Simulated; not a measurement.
# TeGe, r2SCAN: a self-consistent calculation at fixed positions

Program: an electronic-structure code (development build), plane waves with its own PAW datasets. The cell matches entry 1539475 of the Crystallography Open Database, at 1.013 times its volume per atom.

## Input

Lengths are in Å, energies in eV and positions fractional. Keys for the starting density, mixing and convergence are left out.

```yaml
crystal:
  lattice:
    - [0.0, 3.019311, 3.019311]
    - [3.019311, 0.0, 3.019311]
    - [3.019311, 3.019311, 0.0]
  atoms:
    - { symbol: Te, position: [0.5, 0.5, 0.5] }
    - { symbol: Ge, position: [0.0, 0.0, 0.0] }
kpoints:
  mp_grid: { grid: [5, 5, 5], shift: [0.0, 0.0, 0.0] }
magnetization:
  spin_polarized: false
scf:
  occupations: { method: cold, width: 0.0646 }
  lower_state_search: "off"
hamiltonian:
  pseudopotentials: { kind: paw }
  xc: r2scan
basis:
  ecutwfc: 500
```

## Result

- Free energy: -11297.7004 eV per cell, -5648.8502 eV per atom (its zero depends on the PAW datasets)
- Energy extrapolated to zero smearing: -11297.7004 eV per cell
- Valence electrons: 30
- k-points at the start of the run: 10
- Spin: not polarised

Electrons near each atom are the smooth valence density's integral over a sphere (radii in Å: Te 1.40, Ge 1.40). The spheres may overlap, only waves up to 11 Å⁻¹ are summed, and the values aren't ionic charges.

| Atom | Electrons |
|---|---|
| Te 1 | 14.07 |
| Ge 2 | 12.54 |

Long-wave Fourier components of the smooth valence density, as its integral over the cell times exp(-iG·r), in electrons:

| h k l | d, Å | Re | Im |
|---|---|---|---|
| 0 1 0 | 3.486 | -0.21 | 0.00 |
| 1 0 0 | 3.486 | -0.21 | 0.00 |
| 0 0 1 | 3.486 | -0.21 | 0.00 |
| 1 1 1 | 3.486 | -0.21 | 0.00 |
| 0 1 1 | 3.019 | 19.0 | 0.00 |
| 1 0 1 | 3.019 | 19.0 | 0.00 |
| 1 1 0 | 3.019 | 19.0 | 0.00 |
| 0 1 -1 | 2.135 | 14.2 | 0.00 |
| 1 0 -1 | 2.135 | 14.2 | 0.00 |
| 1 -1 0 | 2.135 | 14.2 | 0.00 |
| 1 2 1 | 2.135 | 14.2 | 0.00 |
| 2 1 1 | 2.135 | 14.2 | 0.00 |
| 1 1 2 | 2.135 | 14.2 | 0.00 |
| 0 2 1 | 1.821 | 1.55 | 0.00 |

This state isn't known to be the ground state.
